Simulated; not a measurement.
# Mn2Sc2As2, PBE: a self-consistent calculation at fixed positions

Program: an electronic-structure code (development build), plane waves with its own PAW datasets. The cell is a known structure type with other elements put in, at an estimated volume. It was generated, and needn't be a real material.

## Input

Lengths are in Å, energies in eV and positions fractional. Keys for the starting density, mixing and convergence are left out.

```yaml
crystal:
  lattice:
    - [3.901676, 0.0, 0.0]
    - [0.0, 3.901676, 0.0]
    - [0.0, 0.0, 6.795961]
  atoms:
    - { symbol: Mn, position: [0.0, 0.5, 0.351] }
    - { symbol: Mn, position: [0.5, 0.0, 0.649] }
    - { symbol: Sc, position: [0.0, 0.0, 0.0] }
    - { symbol: Sc, position: [0.5, 0.5, 0.0] }
    - { symbol: As, position: [0.0, 0.5, 0.727] }
    - { symbol: As, position: [0.5, 0.0, 0.273] }
kpoints:
  mp_grid: { grid: [5, 5, 3], shift: [0.0, 0.0, 0.5] }
magnetization:
  spin_polarized: false
scf:
  occupations: { method: fermi_dirac, width: 0.0838 }
  lower_state_search: "off"
hamiltonian:
  pseudopotentials: { kind: paw }
  xc: pbe
basis:
  ecutwfc: 420
```

## Result

- Free energy: -21781.1400 eV per cell, -3630.1900 eV per atom (its zero depends on the PAW datasets)
- Energy extrapolated to zero smearing: -21780.9868 eV per cell
- Valence electrons: 82
- k-points at the start of the run: 12
- Spin: not polarised

Electrons near each atom are the smooth valence density's integral over a sphere (radii in Å: Mn 1.40, Sc 1.40, As 1.40). The spheres may overlap, only waves up to 11 Å⁻¹ are summed, and the values aren't ionic charges.

| Atom | Electrons |
|---|---|
| Mn 1 | 14.17 |
| Mn 2 | 14.17 |
| Sc 3 | 9.94 |
| Sc 4 | 9.94 |
| As 5 | 14.25 |
| As 6 | 14.25 |

Long-wave Fourier components of the smooth valence density, as its integral over the cell times exp(-iG·r), in electrons:

| h k l | d, Å | Re | Im |
|---|---|---|---|
| 0 0 1 | 6.796 | -0.99 | 0.00 |
| 0 0 2 | 3.398 | -13.5 | 0.00 |
| 0 1 1 | 3.384 | 0.00 | -3.42 |
| 0 1 -1 | 3.384 | 0.00 | 3.42 |
| 1 0 1 | 3.384 | 0.00 | 3.42 |
| 1 0 -1 | 3.384 | 0.00 | -3.42 |
| 1 1 0 | 2.759 | -26.9 | 0.00 |
| 1 -1 0 | 2.759 | -26.9 | 0.00 |
| 0 1 2 | 2.562 | 0.00 | -12.6 |
| 0 1 -2 | 2.562 | 0.00 | 12.6 |
| 1 0 2 | 2.562 | 0.00 | 12.6 |
| 1 0 -2 | 2.562 | 0.00 | -12.6 |
| 1 1 1 | 2.556 | 24.4 | 0.00 |
| 1 1 -1 | 2.556 | 24.4 | 0.00 |

This state isn't known to be the ground state.
